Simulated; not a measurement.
# Ta2Cs6, a composed functional: a self-consistent calculation at fixed positions

Program: an electronic-structure code (development build), plane waves with its own PAW datasets. The cell is a known structure type with other elements put in, at an estimated volume. It was generated, and needn't be a real material.

## Input

Lengths are in Å, energies in eV and positions fractional. Keys for the starting density, mixing and convergence are left out.

```yaml
crystal:
  lattice:
    - [3.218622, 5.574811, 0.0]
    - [-3.218622, 5.574811, 0.0]
    - [0.0, 0.0, 11.391774]
  atoms:
    - { symbol: Ta, position: [0.3333, 0.3334, 0.25] }
    - { symbol: Ta, position: [0.6666, 0.6667, 0.75] }
    - { symbol: Cs, position: [0.0, 0.0, 0.25] }
    - { symbol: Cs, position: [0.0, 0.0, 0.75] }
    - { symbol: Cs, position: [0.3333, 0.3334, 0.583] }
    - { symbol: Cs, position: [0.6666, 0.6667, 0.083] }
    - { symbol: Cs, position: [0.3333, 0.3334, 0.917] }
    - { symbol: Cs, position: [0.6667, 0.6667, 0.417] }
kpoints:
  mp_grid: { grid: [3, 3, 2], shift: [0.0, 0.0, 0.5] }
magnetization:
  spin_polarized: false
scf:
  occupations: { method: fermi_dirac }
  lower_state_search: "off"
hamiltonian:
  pseudopotentials: { kind: paw }
  xc: { exchange: pbe, correlation: pbe }
basis:
  ecutwfc: 420
```

## Result

- Free energy: -53875.8527 eV per cell, -6734.4816 eV per atom (its zero depends on the PAW datasets)
- Energy extrapolated to zero smearing: -53875.4398 eV per cell
- Valence electrons: 80
- k-points at the start of the run: 9
- Spin: not polarised

Electrons near each atom are the smooth valence density's integral over a sphere (radii in Å: Ta 1.40, Cs 1.40). The spheres may overlap, only waves up to 11 Å⁻¹ are summed, and the values aren't ionic charges.

| Atom | Electrons |
|---|---|
| Ta 1 | 10.86 |
| Ta 2 | 10.86 |
| Cs 3 | 6.69 |
| Cs 4 | 6.69 |
| Cs 5 | 6.69 |
| Cs 6 | 6.69 |
| Cs 7 | 6.69 |
| Cs 8 | 6.69 |

Long-wave Fourier components of the smooth valence density, as its integral over the cell times exp(-iG·r), in electrons:

| h k l | d, Å | Re | Im |
|---|---|---|---|
| 0 0 2 | 5.696 | -21.2 | 0.00 |
| 0 1 0 | 5.575 | -10.6 | 0.01 |
| 1 0 0 | 5.575 | -10.6 | -0.01 |
| 1 1 0 | 5.575 | -10.6 | 0.00 |
| 0 1 1 | 5.007 | -7.26 | 0.00 |
| 0 1 -1 | 5.007 | 7.26 | 0.00 |
| 1 0 1 | 5.007 | -7.26 | -0.01 |
| 1 0 -1 | 5.007 | 7.25 | 0.00 |
| 1 1 1 | 5.007 | 7.26 | 0.00 |
| 1 1 -1 | 5.007 | -7.26 | 0.00 |
| 0 1 2 | 3.984 | -5.37 | 0.00 |
| 0 1 -2 | 3.984 | -5.37 | 0.00 |
| 1 0 2 | 3.984 | -5.37 | 0.00 |
| 1 0 -2 | 3.984 | -5.37 | 0.00 |

This state isn't known to be the ground state.
